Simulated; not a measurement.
# NiCl2, a composed functional: a self-consistent calculation at fixed positions

Program: an electronic-structure code (development build), plane waves with its own PAW datasets. The cell is a known structure type with other elements put in, at an estimated volume. It was generated, and needn't be a real material.

## Input

Lengths are in Å, energies in eV and positions fractional. Keys for the starting density, mixing and convergence are left out.

```yaml
crystal:
  lattice:
    - [3.54779171, 0.0, 0.0]
    - [-1.77389635, 3.0724834, 0.0]
    - [-1.77389635, 1.02416147, 5.79435967]
  atoms:
    - { symbol: Ni, position: [0.0, 0.0, 0.0], spin: 2.0 }
    - { symbol: Cl, position: [0.25, 0.75, 0.75] }
    - { symbol: Cl, position: [0.75, 0.25, 0.25] }
kpoints:
  mp_grid: { grid: [4, 4, 2], shift: [0, 0, 0] }
magnetization:
  spin_polarized: true
scf:
  occupations: { method: gaussian, width: 0.0912 }
hamiltonian:
  pseudopotentials: { kind: paw }
  xc:
    exchange: pbe
    correlation: pbe
    exx: { coeff: 0.208, omega: 0.167 }
basis:
  ecutwfc: 420
```

## Result

The hybrid ran on the mesh above. Its free energy and density were then corrected to a 6×6×3 mesh, by adding the change that a PBE run showed between the two meshes.

- Free energy: -8001.1630 eV per cell, -2667.0543 eV per atom (its zero depends on the PAW datasets)
- Valence electrons: 32
- k-points at the start of the run: 14
- Spin: collinear
- Total spin moment of the cell: about 2.0 μB

Electrons near each atom are the smooth valence density's integral over a sphere (radii in Å: Ni 1.38, Cl 1.28). The spheres may overlap, only waves up to 11 Å⁻¹ are summed, and the values aren't ionic charges. The spin moments are the program's own, from other spheres that don't overlap.

| Atom | Electrons | Spin moment, μB |
|---|---|---|
| Ni 1 | 16.99 | 1.69 |
| Cl 2 | 6.22 | 0.14 |
| Cl 3 | 6.22 | 0.14 |

Long-wave Fourier components of the smooth valence density, as its integral over the cell times exp(-iG·r), in electrons:

| h k l | d, Å | Re | Im |
|---|---|---|---|
| 0 0 1 | 5.794 | 16.3 | 0.00 |
| 0 1 0 | 3.026 | 13.4 | 0.00 |
| 1 0 0 | 3.026 | 13.4 | 0.00 |
| 1 -1 -1 | 3.026 | 13.4 | 0.00 |
| 0 0 2 | 2.897 | 6.59 | 0.00 |
| 0 1 1 | 2.897 | 6.55 | 0.00 |
| 1 0 -1 | 2.897 | 6.55 | 0.00 |
| 1 -1 0 | 2.897 | 6.55 | 0.00 |
| 0 1 -1 | 2.509 | 17.3 | 0.00 |
| 1 0 1 | 2.509 | 17.3 | 0.00 |
| 1 -1 -2 | 2.509 | 17.3 | 0.00 |
| 0 1 2 | 2.302 | 11.5 | 0.00 |
| 1 0 -2 | 2.302 | 11.5 | 0.00 |
| 1 -1 1 | 2.302 | 11.5 | 0.00 |

This state isn't known to be the ground state.
